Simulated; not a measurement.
# Al4Sr, r2SCAN: a self-consistent calculation at fixed positions

Program: an electronic-structure code (development build), plane waves with its own PAW datasets. The cell matches entry 3000260 of the Crystallography Open Database, at 0.986 times its volume per atom.

## Input

Lengths are in Å, energies in eV and positions fractional. Keys for the starting density, mixing and convergence are left out.

```yaml
crystal:
  lattice:
    - [0.0, 4.421563, 0.0]
    - [4.421563, 0.0, 0.0]
    - [2.210781, 2.210781, -5.515806]
  atoms:
    - { symbol: Al, position: [0.75, 0.25, 0.5] }
    - { symbol: Al, position: [0.25, 0.75, 0.5] }
    - { symbol: Al, position: [0.39572, 0.39572, 0.20856] }
    - { symbol: Al, position: [0.60428, 0.60428, 0.79144] }
    - { symbol: Sr, position: [0.0, 0.0, 0.0] }
kpoints:
  mp_grid: { grid: [5, 5, 3], shift: [0.0, 0.0, 0.0] }
magnetization:
  spin_polarized: false
scf:
  occupations: { method: fermi_dirac }
  lower_state_search: "off"
hamiltonian:
  pseudopotentials: { kind: paw }
  xc: r2scan
basis:
  ecutwfc: 500
```

## Result

- Free energy: -5717.7634 eV per cell, -1143.5527 eV per atom (its zero depends on the PAW datasets)
- Energy extrapolated to zero smearing: -5717.7445 eV per cell
- Valence electrons: 22
- k-points at the start of the run: 24
- Spin: not polarised

Electrons near each atom are the smooth valence density's integral over a sphere (radii in Å: Al 1.40, Sr 1.40). The spheres may overlap, only waves up to 11 Å⁻¹ are summed, and the values aren't ionic charges.

| Atom | Electrons |
|---|---|
| Al 1 | 2.00 |
| Al 2 | 2.00 |
| Al 3 | 2.26 |
| Al 4 | 2.26 |
| Sr 5 | 8.08 |

Long-wave Fourier components of the smooth valence density, as its integral over the cell times exp(-iG·r), in electrons:

| h k l | d, Å | Re | Im |
|---|---|---|---|
| 0 0 1 | 5.516 | 4.81 | 0.00 |
| 0 1 0 | 4.104 | 4.17 | 0.00 |
| 0 1 1 | 4.104 | 4.18 | 0.00 |
| 1 0 0 | 4.104 | 4.17 | 0.00 |
| 1 0 1 | 4.104 | 4.18 | 0.00 |
| 1 -1 0 | 3.127 | 4.81 | 0.00 |
| 1 1 1 | 3.127 | 4.80 | 0.00 |
| 0 1 -1 | 2.827 | 4.59 | 0.00 |
| 1 0 -1 | 2.827 | 4.59 | 0.00 |
| 0 1 2 | 2.827 | 4.59 | 0.00 |
| 1 0 2 | 2.827 | 4.59 | 0.00 |
| 0 0 2 | 2.758 | 4.12 | 0.00 |
| 1 1 0 | 2.720 | 4.78 | 0.00 |
| 1 1 2 | 2.720 | 4.78 | 0.00 |

This state isn't known to be the ground state.
